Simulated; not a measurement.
# CeCuGa3, r2SCAN: a self-consistent calculation at fixed positions

Program: an electronic-structure code (development build), plane waves with its own PAW datasets. The cell is strained, with displaced atoms. It was generated, and needn't be a real material.

## Input

Lengths are in Å, energies in eV and positions fractional. Keys for the starting density, mixing and convergence are left out.

```yaml
crystal:
  lattice:
    - [-0.004507, 4.240955, -0.014805]
    - [4.236438, -0.004507, -0.009793]
    - [2.127995, 2.136408, -5.214913]
  atoms:
    - { symbol: Ce, position: [0.183494, 0.180579, 0.70592] }
    - { symbol: Cu, position: [0.633604, 0.550003, 0.929671] }
    - { symbol: Ga, position: [0.868428, 0.266907, 0.249518] }
    - { symbol: Ga, position: [0.31463, 0.885873, 0.215246] }
    - { symbol: Ga, position: [0.749688, 0.76974, 0.518737] }
kpoints:
  mp_grid: { grid: [5, 5, 4], shift: [0.0, 0.5, 0.0] }
magnetization:
  spin_polarized: false
scf:
  occupations: { method: fermi_dirac }
  lower_state_search: standard
hamiltonian:
  pseudopotentials: { kind: paw }
  xc: r2scan
basis:
  ecutwfc: 500
```

## Result

- Free energy: -24592.2613 eV per cell, -4918.4523 eV per atom (its zero depends on the PAW datasets)
- Energy extrapolated to zero smearing: -24592.1615 eV per cell
- Valence electrons: 70
- k-points at the start of the run: 51
- Spin: not polarised

Electrons near each atom are the smooth valence density's integral over a sphere (radii in Å: Ce 1.40, Cu 1.40, Ga 1.40). The spheres may overlap, only waves up to 11 Å⁻¹ are summed, and the values aren't ionic charges.

| Atom | Electrons |
|---|---|
| Ce 1 | 9.29 |
| Cu 2 | 18.78 |
| Ga 3 | 12.49 |
| Ga 4 | 12.19 |
| Ga 5 | 12.75 |

Long-wave Fourier components of the smooth valence density, as its integral over the cell times exp(-iG·r), in electrons:

| h k l | d, Å | Re | Im |
|---|---|---|---|
| 0 0 1 | 5.202 | 4.56 | -5.52 |
| 1 0 1 | 3.937 | -13.6 | -4.90 |
| 0 1 1 | 3.930 | -15.5 | -12.9 |
| 1 0 0 | 3.918 | -5.26 | 14.5 |
| 0 1 0 | 3.917 | -4.66 | 5.85 |
| 1 -1 0 | 3.000 | 10.5 | -4.76 |
| 1 1 1 | 2.994 | 9.16 | -24.3 |
| 1 0 2 | 2.694 | -20.9 | 12.0 |
| 0 1 2 | 2.690 | -14.2 | 3.19 |
| 0 1 -1 | 2.678 | -9.27 | 6.94 |
| 1 0 -1 | 2.676 | -5.78 | 5.05 |
| 1 1 2 | 2.604 | -5.55 | 15.1 |
| 0 0 2 | 2.601 | -2.01 | 3.20 |
| 1 -1 1 | 2.601 | 4.09 | 15.3 |

This state isn't known to be the ground state.
